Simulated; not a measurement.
# K4H4, a composed functional: a self-consistent calculation at fixed positions

Program: an electronic-structure code (development build), plane waves with its own PAW datasets. The cell is disordered. It was generated, and needn't be a real material.

## Input

Lengths are in Å, energies in eV and positions fractional. Keys for the starting density, mixing and convergence are left out.

```yaml
crystal:
  lattice:
    - [5.19734, -1.302541, 1.173314]
    - [-0.485459, 5.683812, 1.45946]
    - [0.061553, 0.183919, 6.524021]
  atoms:
    - { symbol: K, position: [0.670865, 0.199195, 0.280494] }
    - { symbol: K, position: [0.166682, 0.978362, 0.045446] }
    - { symbol: K, position: [0.233732, 0.543679, 0.514221] }
    - { symbol: K, position: [0.635973, 0.699618, 0.852731] }
    - { symbol: H, position: [0.408449, 0.979855, 0.678161] }
    - { symbol: H, position: [0.896221, 0.216021, 0.863557] }
    - { symbol: H, position: [0.914672, 0.788104, 0.462035] }
    - { symbol: H, position: [0.95229, 0.040528, 0.502279] }
kpoints:
  mp_grid: { grid: [4, 4, 3], shift: [0.5, 0.0, 0.5] }
magnetization:
  spin_polarized: false
scf:
  occupations: { method: cold, width: 0.0902 }
  lower_state_search: "off"
hamiltonian:
  pseudopotentials: { kind: paw }
  xc: { exchange: { b88: 0.5, slater: 0.5 }, correlation: lda }
basis:
  ecutwfc: 420
```

## Result

- Free energy: -6180.6178 eV per cell, -772.5772 eV per atom (its zero depends on the PAW datasets)
- Energy extrapolated to zero smearing: -6180.6192 eV per cell
- Valence electrons: 40
- k-points at the start of the run: 24
- Spin: not polarised

Electrons near each atom are the smooth valence density's integral over a sphere (radii in Å: K 1.40, H 0.66). The spheres may overlap, only waves up to 11 Å⁻¹ are summed, and the values aren't ionic charges.

| Atom | Electrons |
|---|---|
| K 1 | 7.86 |
| K 2 | 7.87 |
| K 3 | 7.85 |
| K 4 | 7.86 |
| H 5 | 0.62 |
| H 6 | 0.60 |
| H 7 | 0.58 |
| H 8 | 0.57 |

Long-wave Fourier components of the smooth valence density, as its integral over the cell times exp(-iG·r), in electrons:

| h k l | d, Å | Re | Im |
|---|---|---|---|
| 0 0 1 | 5.973 | 0.80 | -1.15 |
| 0 1 0 | 5.338 | 2.79 | 2.64 |
| 1 0 0 | 5.048 | -1.79 | -0.62 |
| 0 1 1 | 4.923 | -0.64 | -2.38 |
| 1 0 1 | 4.618 | 0.57 | 1.20 |
| 1 -1 0 | 4.492 | -0.31 | 1.75 |
| 1 -1 -1 | 3.625 | 12.6 | -15.8 |
| 1 -1 1 | 3.556 | 2.01 | -0.31 |
| 1 1 1 | 3.432 | 7.55 | -21.4 |
| 0 1 -1 | 3.430 | 16.8 | 6.35 |
| 1 0 -1 | 3.378 | -1.06 | 3.91 |
| 1 1 0 | 3.176 | 5.62 | -0.21 |
| 0 1 2 | 3.109 | -3.10 | 2.34 |
| 1 0 2 | 3.007 | -2.22 | -17.0 |

This state isn't known to be the ground state.
